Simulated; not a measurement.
# Ba2MgWC6, a composed functional: a self-consistent calculation at fixed positions

Program: an electronic-structure code (development build), plane waves with its own PAW datasets. The cell is a known structure type with other elements put in, at an estimated volume. It was generated, and needn't be a real material.

## Input

Lengths are in Å, energies in eV and positions fractional. Keys for the starting density, mixing and convergence are left out.

```yaml
crystal:
  lattice:
    - [0.0, 3.968225, 3.968225]
    - [3.968225, 0.0, 3.968225]
    - [3.968225, 3.968225, 0.0]
  atoms:
    - { symbol: Ba, position: [0.25, 0.25, 0.25] }
    - { symbol: Ba, position: [0.75, 0.75, 0.75] }
    - { symbol: Mg, position: [0.0, 0.0, 0.0] }
    - { symbol: W, position: [0.5, 0.5, 0.5] }
    - { symbol: C, position: [0.73797, 0.26203, 0.26203] }
    - { symbol: C, position: [0.26203, 0.73797, 0.26203] }
    - { symbol: C, position: [0.26203, 0.73797, 0.73797] }
    - { symbol: C, position: [0.73797, 0.26203, 0.73797] }
    - { symbol: C, position: [0.26203, 0.26203, 0.73797] }
    - { symbol: C, position: [0.73797, 0.73797, 0.26203] }
kpoints:
  mp_grid: { grid: [4, 4, 4], shift: [0.0, 0.0, 0.0] }
magnetization:
  spin_polarized: false
scf:
  occupations: { method: fermi_dirac }
  lower_state_search: "off"
hamiltonian:
  pseudopotentials: { kind: paw }
  xc: { exchange: { rpbe: 0.25, slater: 0.75 }, correlation: pbe }
basis:
  ecutwfc: 420
```

## Result

- Free energy: -25016.5850 eV per cell, -2501.6585 eV per atom (its zero depends on the PAW datasets)
- Energy extrapolated to zero smearing: -25016.4883 eV per cell
- Valence electrons: 68
- k-points at the start of the run: 8
- Spin: not polarised

Electrons near each atom are the smooth valence density's integral over a sphere (radii in Å: Ba 1.40, Mg 1.40, W 1.40, C 1.06). The spheres may overlap, only waves up to 11 Å⁻¹ are summed, and the values aren't ionic charges.

| Atom | Electrons |
|---|---|
| Ba 1 | 7.59 |
| Ba 2 | 7.59 |
| Mg 3 | 10.24 |
| W 4 | 14.51 |
| C 5 | 3.67 |
| C 6 | 3.67 |
| C 7 | 3.67 |
| C 8 | 3.67 |
| C 9 | 3.67 |
| C 10 | 3.67 |

Long-wave Fourier components of the smooth valence density, as its integral over the cell times exp(-iG·r), in electrons:

| h k l | d, Å | Re | Im |
|---|---|---|---|
| 0 0 1 | 4.582 | -3.36 | 0.00 |
| 0 1 0 | 4.582 | -3.36 | 0.00 |
| 1 0 0 | 4.582 | -3.36 | 0.00 |
| 1 1 1 | 4.582 | -3.36 | 0.00 |
| 0 1 1 | 3.968 | 12.9 | 0.00 |
| 1 0 1 | 3.968 | 12.9 | 0.00 |
| 1 1 0 | 3.968 | 12.9 | 0.00 |
| 0 1 -1 | 2.806 | 15.6 | 0.00 |
| 1 0 -1 | 2.806 | 15.6 | 0.00 |
| 1 1 2 | 2.806 | 15.6 | 0.00 |
| 1 2 1 | 2.806 | 15.6 | 0.00 |
| 1 -1 0 | 2.806 | 15.6 | 0.00 |
| 2 1 1 | 2.806 | 15.6 | 0.00 |
| 0 1 2 | 2.393 | 1.21 | 0.00 |

This state isn't known to be the ground state.
